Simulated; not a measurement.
# N2Co8H2, PBE +U: a self-consistent calculation at fixed positions

Program: an electronic-structure code (development build), plane waves with its own PAW datasets. The cell is a known structure type with other elements put in, at an estimated volume. It was generated, and needn't be a real material.

## Input

Lengths are in Å, energies in eV and positions fractional. Keys for the starting density, mixing and convergence are left out.

```yaml
crystal:
  lattice:
    - [0.0, 4.81303191, 0.0]
    - [4.81303191, 0.0, 0.0]
    - [2.40651595, 2.40651595, -4.87417538]
  atoms:
    - { symbol: "N", position: [0.875, 0.625, 0.75] }
    - { symbol: "N", position: [0.125, 0.375, 0.25] }
    - { symbol: Co, position: [0.8263, 0.9759, 0.4362], spin: 3.0 }
    - { symbol: Co, position: [0.4759, 0.7375, 0.9362], spin: -3.0 }
    - { symbol: Co, position: [0.2375, 0.5879, 0.4362], spin: 3.0 }
    - { symbol: Co, position: [0.0879, 0.3263, 0.9362], spin: -3.0 }
    - { symbol: Co, position: [0.1737, 0.0241, 0.5638], spin: 3.0 }
    - { symbol: Co, position: [0.5241, 0.2625, 0.0638], spin: -3.0 }
    - { symbol: Co, position: [0.7625, 0.4121, 0.5638], spin: 3.0 }
    - { symbol: Co, position: [0.9121, 0.6737, 0.0638], spin: -3.0 }
    - { symbol: H, position: [0.375, 0.125, 0.75] }
    - { symbol: H, position: [0.625, 0.875, 0.25] }
kpoints:
  mp_grid: { grid: [4, 4, 4], shift: [0.0, 0.0, 0.5] }
magnetization:
  spin_polarized: true
scf:
  occupations: { method: fermi_dirac }
hamiltonian:
  pseudopotentials: { kind: paw }
  xc: pbe
  hubbard:
    projectors: all-electron-ortho-atomic
    sites: [{ species: Co, l: d, u: 4.51, j: 0.75 }]
basis:
  ecutwfc: 420
```

## Result

- Free energy: -41786.6662 eV per cell, -3482.2222 eV per atom (its zero depends on the PAW datasets)
- Energy extrapolated to zero smearing: -41786.6365 eV per cell
- Valence electrons: 148
- k-points at the start of the run: 32 (the crystal's symmetry wasn't imposed)
- Spin: collinear
- Total spin moment of the cell: about 0.1 μB

Electrons near each atom are the smooth valence density's integral over a sphere (radii in Å: N 1.02, Co 1.39, H 0.66). The spheres may overlap, only waves up to 11 Å⁻¹ are summed, and the values aren't ionic charges. The spin moments are the program's own, from other spheres that don't overlap.

| Atom | Electrons | Spin moment, μB |
|---|---|---|
| N 1 | 5.07 | -0.05 |
| N 2 | 5.07 | -0.05 |
| Co 3 | 17.13 | 1.64 |
| Co 4 | 17.14 | -1.59 |
| Co 5 | 17.13 | 1.62 |
| Co 6 | 17.14 | -1.62 |
| Co 7 | 17.13 | 1.64 |
| Co 8 | 17.14 | -1.59 |
| Co 9 | 17.13 | 1.62 |
| Co 10 | 17.14 | -1.62 |
| H 11 | 0.63 | 0.01 |
| H 12 | 0.63 | 0.01 |

Long-wave Fourier components of the smooth valence density, as its integral over the cell times exp(-iG·r), in electrons:

| h k l | d, Å | Re | Im |
|---|---|---|---|
| 0 1 0 | 4.316 | -16.4 | 0.00 |
| 1 0 0 | 4.316 | 16.3 | 0.00 |
| 0 1 1 | 4.316 | -16.3 | 0.00 |
| 1 0 1 | 4.316 | -16.3 | 0.00 |
| 1 1 0 | 2.790 | -3.89 | 0.00 |
| 1 -1 1 | 2.790 | 3.88 | 0.00 |
| 1 -1 -1 | 2.790 | -3.86 | 0.00 |
| 1 1 2 | 2.790 | 3.88 | 0.00 |
| 0 1 -1 | 2.693 | -16.6 | 0.00 |
| 1 0 -1 | 2.693 | -16.8 | 0.00 |
| 0 1 2 | 2.693 | -16.7 | 0.00 |
| 1 0 2 | 2.693 | 16.7 | 0.00 |
| 0 0 2 | 2.437 | 55.6 | 0.00 |
| 0 2 1 | 2.406 | -64.8 | 0.00 |

This state isn't known to be the ground state.
